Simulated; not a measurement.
# CaAl2Ge2, HSE06 with spin-orbit coupling: a self-consistent calculation at fixed positions

Program: an electronic-structure code (development build), plane waves with its own PAW datasets. The cell matches entry 8101147 of the Crystallography Open Database, at 1.012 times its volume per atom.

## Input

Lengths are in Å, energies in eV and positions fractional. Keys for the starting density, mixing and convergence are left out.

```yaml
crystal:
  lattice:
    - [4.19322, 0.0, 0.0]
    - [-2.09661, 3.631439, 0.0]
    - [0.0, 0.0, 7.206466]
  atoms:
    - { symbol: Ca, position: [0.0, 0.0, 0.0] }
    - { symbol: Al, position: [0.3333, 0.6667, 0.6293] }
    - { symbol: Al, position: [0.6667, 0.3333, 0.3707] }
    - { symbol: Ge, position: [0.3333, 0.6667, 0.26217] }
    - { symbol: Ge, position: [0.6667, 0.3333, 0.73783] }
kpoints:
  mp_grid: { grid: [3, 3, 2], shift: [0, 0, 0] }
magnetization:
  noncollinear: true
  spin_orbit: true
scf:
  occupations: { method: fermi_dirac }
hamiltonian:
  pseudopotentials: { kind: paw_fr }
  xc: hse06
basis:
  ecutwfc: 420
```

## Result

The hybrid ran on the mesh above. Its free energy and density were then corrected to a 5×5×3 mesh, by adding the change that a PBE run showed between the two meshes.

- Free energy: -11485.6724 eV per cell, -2297.1345 eV per atom (its zero depends on the PAW datasets)
- Valence electrons: 44
- k-points at the start of the run: 8
- Spin: spinor wavefunctions, with every site's spin moment under 0.01 μB

Electrons near each atom are the smooth valence density's integral over a sphere (radii in Å: Ca 1.40, Al 1.40, Ge 1.40). The spheres may overlap, only waves up to 11 Å⁻¹ are summed, and the values aren't ionic charges.

| Atom | Electrons |
|---|---|
| Ca 1 | 8.44 |
| Al 2 | 2.11 |
| Al 3 | 2.11 |
| Ge 4 | 13.22 |
| Ge 5 | 13.22 |

Long-wave Fourier components of the smooth valence density, as its integral over the cell times exp(-iG·r), in electrons:

| h k l | d, Å | Re | Im |
|---|---|---|---|
| 0 0 1 | 7.207 | 3.65 | 0.00 |
| 1 0 0 | 3.631 | -5.31 | 0.00 |
| 0 1 0 | 3.631 | -5.31 | 0.00 |
| 1 -1 0 | 3.631 | -5.32 | 0.00 |
| 0 0 2 | 3.603 | -15.0 | 0.00 |
| 1 0 1 | 3.243 | -9.64 | 0.00 |
| 1 0 -1 | 3.243 | 23.9 | 0.00 |
| 0 1 1 | 3.243 | 23.9 | 0.00 |
| 0 1 -1 | 3.243 | -9.64 | 0.00 |
| 1 -1 1 | 3.243 | 23.9 | 0.00 |
| 1 -1 -1 | 3.243 | -9.64 | 0.00 |
| 0 1 2 | 2.558 | 11.4 | 0.00 |
| 0 1 -2 | 2.558 | 15.6 | 0.00 |
| 1 0 2 | 2.558 | 15.6 | 0.00 |

This state isn't known to be the ground state.
